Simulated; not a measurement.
# Ca4I2Br2, PBE: a self-consistent calculation at fixed positions

Program: an electronic-structure code (development build), plane waves with its own PAW datasets. The cell is a known structure type with other elements put in, at an estimated volume. It was generated, and needn't be a real material.

## Input

Lengths are in Å, energies in eV and positions fractional. Keys for the starting density, mixing and convergence are left out.

```yaml
crystal:
  lattice:
    - [4.57382, 0.0, 0.0]
    - [0.0, 7.795942, 0.0]
    - [0.0, -2.672387, 7.451763]
  atoms:
    - { symbol: Ca, position: [0.02037, 0.76842, 0.25537] }
    - { symbol: Ca, position: [0.52121, 0.76797, 0.75364] }
    - { symbol: Ca, position: [0.02121, 0.23203, 0.74636] }
    - { symbol: Ca, position: [0.52037, 0.23158, 0.24463] }
    - { symbol: I, position: [0.52013, 0.50073, 0.00034] }
    - { symbol: I, position: [0.02013, 0.49927, 0.49966] }
    - { symbol: Br, position: [0.02162, 0.99945, 0.99954] }
    - { symbol: Br, position: [0.52162, 0.00055, 0.50046] }
kpoints:
  mp_grid: { grid: [4, 3, 3], shift: [0.5, 0.5, 0.5] }
magnetization:
  spin_polarized: false
scf:
  occupations: { method: fermi_dirac }
  lower_state_search: "off"
hamiltonian:
  pseudopotentials: { kind: paw }
  xc: pbe
basis:
  ecutwfc: 420
```

## Result

- Free energy: -27867.9439 eV per cell, -3483.4930 eV per atom (its zero depends on the PAW datasets)
- Energy extrapolated to zero smearing: -27867.8271 eV per cell
- Valence electrons: 88
- k-points at the start of the run: 10
- Spin: not polarised

Electrons near each atom are the smooth valence density's integral over a sphere (radii in Å: Ca 1.40, I 1.40, Br 1.40). The spheres may overlap, only waves up to 11 Å⁻¹ are summed, and the values aren't ionic charges.

| Atom | Electrons |
|---|---|
| Ca 1 | 8.41 |
| Ca 2 | 8.41 |
| Ca 3 | 8.41 |
| Ca 4 | 8.41 |
| I 5 | 15.13 |
| I 6 | 15.13 |
| Br 7 | 6.08 |
| Br 8 | 6.08 |

Long-wave Fourier components of the smooth valence density, as its integral over the cell times exp(-iG·r), in electrons:

| h k l | d, Å | Re | Im |
|---|---|---|---|
| 0 0 1 | 7.452 | 0.00 | -0.03 |
| 0 1 0 | 7.338 | -14.6 | 0.00 |
| 0 1 -1 | 6.424 | 0.00 | -0.06 |
| 0 1 1 | 4.521 | 0.00 | 0.04 |
| 1 0 1 | 3.898 | -16.9 | 2.07 |
| 1 0 -1 | 3.898 | -16.9 | 2.07 |
| 0 1 -2 | 3.895 | -17.8 | 0.00 |
| 1 1 0 | 3.882 | -0.08 | -0.08 |
| 1 -1 0 | 3.882 | 0.08 | 0.08 |
| 0 2 -1 | 3.846 | 0.00 | -0.15 |
| 1 1 -1 | 3.726 | 5.54 | -0.67 |
| 1 -1 1 | 3.726 | 5.54 | -0.67 |
| 0 0 2 | 3.726 | 5.53 | 0.00 |
| 0 2 0 | 3.669 | 6.11 | 0.00 |

This state isn't known to be the ground state.
